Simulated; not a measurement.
# Ga2CaCu2, PBE with spin-orbit coupling: a self-consistent calculation at fixed positions

Program: an electronic-structure code (development build), plane waves with its own PAW datasets. The cell is a known structure type with other elements put in, at an estimated volume. It was generated, and needn't be a real material.

## Input

Lengths are in Å, energies in eV and positions fractional. Keys for the starting density, mixing and convergence are left out.

```yaml
crystal:
  lattice:
    - [0.0, 4.156921, 0.0]
    - [4.156921, 0.0, 0.0]
    - [2.078461, 2.078461, -5.144704]
  atoms:
    - { symbol: Ga, position: [0.384, 0.384, 0.232] }
    - { symbol: Ga, position: [0.616, 0.616, 0.768] }
    - { symbol: Ca, position: [0.0, 0.0, 0.0] }
    - { symbol: Cu, position: [0.75, 0.25, 0.5] }
    - { symbol: Cu, position: [0.25, 0.75, 0.5] }
kpoints:
  mp_grid: { grid: [5, 5, 4], shift: [0.0, 0.0, 0.5] }
magnetization:
  noncollinear: true
  spin_orbit: true
scf:
  occupations: { method: cold, width: 0.112 }
hamiltonian:
  pseudopotentials: { kind: paw_fr }
  xc: pbe
basis:
  ecutwfc: 420
```

## Result

- Free energy: -22635.5985 eV per cell, -4527.1197 eV per atom (its zero depends on the PAW datasets)
- Energy extrapolated to zero smearing: -22635.5982 eV per cell
- Valence electrons: 74
- k-points at the start of the run: 30
- Spin: spinor wavefunctions, with every site's spin moment under 0.01 μB

Electrons near each atom are the smooth valence density's integral over a sphere (radii in Å: Ga 1.40, Ca 1.40, Cu 1.40). The spheres may overlap, only waves up to 11 Å⁻¹ are summed, and the values aren't ionic charges.

| Atom | Electrons |
|---|---|
| Ga 1 | 12.34 |
| Ga 2 | 12.34 |
| Ca 3 | 8.44 |
| Cu 4 | 18.67 |
| Cu 5 | 18.67 |

Long-wave Fourier components of the smooth valence density, as its integral over the cell times exp(-iG·r), in electrons:

| h k l | d, Å | Re | Im |
|---|---|---|---|
| 0 0 1 | 5.145 | -24.0 | 0.00 |
| 0 1 0 | 3.854 | -8.56 | 0.00 |
| 0 1 1 | 3.854 | -8.57 | 0.00 |
| 1 0 0 | 3.854 | -8.56 | 0.00 |
| 1 0 1 | 3.854 | -8.57 | 0.00 |
| 1 1 1 | 2.939 | -5.41 | 0.00 |
| 1 -1 0 | 2.939 | -5.40 | 0.00 |
| 0 1 2 | 2.646 | 14.7 | 0.00 |
| 0 1 -1 | 2.646 | 14.7 | 0.00 |
| 1 0 2 | 2.646 | 14.7 | 0.00 |
| 1 0 -1 | 2.646 | 14.7 | 0.00 |
| 0 0 2 | 2.572 | 15.6 | 0.00 |
| 1 1 0 | 2.552 | 33.4 | 0.00 |
| 1 1 2 | 2.552 | 33.4 | 0.00 |

This state isn't known to be the ground state.
